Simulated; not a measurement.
# Th2, a composed functional: a self-consistent calculation at fixed positions

Program: an electronic-structure code (development build), plane waves with its own PAW datasets. The cell is a known structure type with other elements put in, then strained and with its atoms displaced. It was generated, and needn't be a real material.

## Input

Lengths are in Å, energies in eV and positions fractional. Keys for the starting density, mixing and convergence are left out.

```yaml
crystal:
  lattice:
    - [1.998783, 3.467869, 0.003282]
    - [-2.00939, 3.473994, -0.000628]
    - [0.006226, 0.00244, 6.376481]
  atoms:
    - { symbol: Th, position: [0.413147, 0.277343, 0.231021] }
    - { symbol: Th, position: [0.722067, 0.554285, 0.696728] }
kpoints:
  mp_grid: { grid: [3, 3, 2], shift: [0, 0, 0] }
magnetization:
  spin_polarized: false
scf:
  occupations: { method: gaussian, width: 0.077 }
hamiltonian:
  pseudopotentials: { kind: paw }
  xc:
    exchange: pbe
    correlation: pbe
    exx: [{ coeff: 0.293, omega: 0.439 }, { coeff: 0.04 }]
basis:
  ecutwfc: 420
```

## Result

The hybrid ran on the mesh above. Its free energy and density were then corrected to a 5×5×3 mesh, by adding the change that a PBE run showed between the two meshes.

- Free energy: -26470.7185 eV per cell, -13235.3592 eV per atom (its zero depends on the PAW datasets)
- Valence electrons: 24
- k-points at the start of the run: 10
- Spin: not polarised

Electrons near each atom are the smooth valence density's integral over a sphere (radii in Å: Th 1.40). The spheres may overlap, only waves up to 11 Å⁻¹ are summed, and the values aren't ionic charges.

| Atom | Electrons |
|---|---|
| Th 1 | 8.35 |
| Th 2 | 8.35 |

Long-wave Fourier components of the smooth valence density, as its integral over the cell times exp(-iG·r), in electrons:

| h k l | d, Å | Re | Im |
|---|---|---|---|
| 0 0 1 | 6.377 | -1.94 | -0.45 |
| 0 1 0 | 3.476 | -5.39 | -3.15 |
| 1 1 0 | 3.471 | -2.58 | -0.27 |
| 1 0 0 | 3.466 | -4.94 | 2.24 |
| 0 0 2 | 3.188 | -7.19 | -3.51 |
| 0 1 -1 | 3.054 | 5.98 | 1.86 |
| 0 1 1 | 3.050 | -3.73 | -3.52 |
| 1 1 1 | 3.050 | 7.02 | 2.42 |
| 1 0 1 | 3.048 | -5.50 | 1.10 |
| 1 1 -1 | 3.048 | -6.89 | 0.85 |
| 1 0 -1 | 3.043 | 5.23 | -3.99 |
| 0 1 -2 | 2.351 | 2.03 | 0.15 |
| 1 0 2 | 2.349 | 2.94 | 0.09 |
| 1 1 2 | 2.349 | 0.33 | 0.20 |

This state isn't known to be the ground state.
